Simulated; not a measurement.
# SeLa, PBE: a self-consistent calculation at fixed positions

Program: an electronic-structure code (development build), plane waves with its own PAW datasets. The cell is a known structure type with other elements put in, then strained and with its atoms displaced. It was generated, and needn't be a real material.

## Input

Lengths are in Å, energies in eV and positions fractional. Keys for the starting density, mixing and convergence are left out.

```yaml
crystal:
  lattice:
    - [-0.01939, 2.924502, 2.918843]
    - [2.937943, -0.033088, 2.932541]
    - [2.915085, 2.915343, -0.01023]
  atoms:
    - { symbol: Se, position: [0.478148, 0.474143, 0.480108] }
    - { symbol: La, position: [0.114301, 0.947046, 0.978532] }
kpoints:
  mp_grid: { grid: [5, 5, 5], shift: [0.0, 0.0, 0.0] }
magnetization:
  spin_polarized: false
scf:
  occupations: { method: gaussian, width: 0.0406 }
  lower_state_search: "off"
hamiltonian:
  pseudopotentials: { kind: paw }
  xc: pbe
basis:
  ecutwfc: 420
```

## Result

- Free energy: -11721.8595 eV per cell, -5860.9298 eV per atom (its zero depends on the PAW datasets)
- Energy extrapolated to zero smearing: -11721.8589 eV per cell
- Valence electrons: 27
- k-points at the start of the run: 63
- Spin: not polarised

Electrons near each atom are the smooth valence density's integral over a sphere (radii in Å: Se 1.40, La 1.40). The spheres may overlap, only waves up to 11 Å⁻¹ are summed, and the values aren't ionic charges.

| Atom | Electrons |
|---|---|
| Se 1 | 15.40 |
| La 2 | 8.45 |

Long-wave Fourier components of the smooth valence density, as its integral over the cell times exp(-iG·r), in electrons:

| h k l | d, Å | Re | Im |
|---|---|---|---|
| 0 1 0 | 3.415 | -7.02 | -0.30 |
| 1 0 0 | 3.394 | -7.99 | -4.87 |
| 0 0 1 | 3.380 | -6.86 | -0.81 |
| 1 1 1 | 3.364 | -5.99 | -6.07 |
| 1 0 1 | 2.936 | 13.6 | 0.67 |
| 0 1 1 | 2.936 | 13.8 | 4.80 |
| 1 1 0 | 2.931 | 13.9 | 1.73 |
| 1 -1 0 | 2.091 | 8.98 | -1.63 |
| 0 1 -1 | 2.083 | 9.63 | 0.61 |
| 1 2 1 | 2.075 | 8.35 | 4.62 |
| 1 0 -1 | 2.073 | 9.15 | -1.10 |
| 2 1 1 | 2.066 | 7.69 | 3.00 |
| 1 1 2 | 2.061 | 8.39 | 4.02 |
| 1 -1 1 | 1.781 | -6.27 | -1.34 |

This state isn't known to be the ground state.
